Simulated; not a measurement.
# Lu2Te4C4, PBE: a self-consistent calculation at fixed positions

Program: an electronic-structure code (development build), plane waves with its own PAW datasets. The cell is a known structure type with other elements put in, at an estimated volume. It was generated, and needn't be a real material.

## Input

Lengths are in Å, energies in eV and positions fractional. Keys for the starting density, mixing and convergence are left out.

```yaml
crystal:
  lattice:
    - [6.834167, 0.0, 0.0]
    - [0.0, 6.834167, 0.0]
    - [0.0, 0.0, 4.427207]
  atoms:
    - { symbol: Lu, position: [0.0, 0.0, 0.0] }
    - { symbol: Lu, position: [0.5, 0.5, 0.0] }
    - { symbol: Te, position: [0.3629, 0.8629, 0.5] }
    - { symbol: Te, position: [0.1371, 0.3629, 0.5] }
    - { symbol: Te, position: [0.6371, 0.1371, 0.5] }
    - { symbol: Te, position: [0.8629, 0.6371, 0.5] }
    - { symbol: C, position: [0.1618, 0.6618, 0.5] }
    - { symbol: C, position: [0.3382, 0.1618, 0.5] }
    - { symbol: C, position: [0.8382, 0.3382, 0.5] }
    - { symbol: C, position: [0.6618, 0.8382, 0.5] }
kpoints:
  mp_grid: { grid: [3, 3, 4], shift: [0.5, 0.5, 0.5] }
magnetization:
  spin_polarized: false
scf:
  occupations: { method: fermi_dirac, width: 0.0189 }
  lower_state_search: "off"
hamiltonian:
  pseudopotentials: { kind: paw }
  xc: pbe
basis:
  ecutwfc: 420
```

## Result

- Free energy: -58365.0019 eV per cell, -5836.5002 eV per atom (its zero depends on the PAW datasets)
- Energy extrapolated to zero smearing: -58364.9953 eV per cell
- Valence electrons: 130
- k-points at the start of the run: 6
- Spin: not polarised

Electrons near each atom are the smooth valence density's integral over a sphere (radii in Å: Lu 1.40, Te 1.40, C 1.06). The spheres may overlap, only waves up to 11 Å⁻¹ are summed, and the values aren't ionic charges.

| Atom | Electrons |
|---|---|
| Lu 1 | 22.65 |
| Lu 2 | 22.65 |
| Te 3 | 14.72 |
| Te 4 | 14.72 |
| Te 5 | 14.72 |
| Te 6 | 14.72 |
| C 7 | 4.03 |
| C 8 | 4.03 |
| C 9 | 4.03 |
| C 10 | 4.03 |

Long-wave Fourier components of the smooth valence density, as its integral over the cell times exp(-iG·r), in electrons:

| h k l | d, Å | Re | Im |
|---|---|---|---|
| 1 1 0 | 4.832 | 16.8 | 0.00 |
| 1 -1 0 | 4.832 | 16.8 | 0.00 |
| 0 0 1 | 4.427 | -20.2 | 0.00 |
| 0 2 0 | 3.417 | 25.5 | 0.00 |
| 2 0 0 | 3.417 | 25.5 | 0.00 |
| 1 1 1 | 3.264 | 55.4 | 0.00 |
| 1 1 -1 | 3.264 | 55.4 | 0.00 |
| 1 -1 1 | 3.264 | 55.4 | 0.00 |
| 1 -1 -1 | 3.264 | 55.4 | 0.00 |
| 1 2 0 | 3.056 | 21.0 | 0.00 |
| 1 -2 0 | 3.056 | -21.0 | 0.00 |
| 2 1 0 | 3.056 | -21.0 | 0.00 |
| 2 -1 0 | 3.056 | 21.0 | 0.00 |
| 0 2 1 | 2.705 | 41.0 | 0.00 |

This state isn't known to be the ground state.
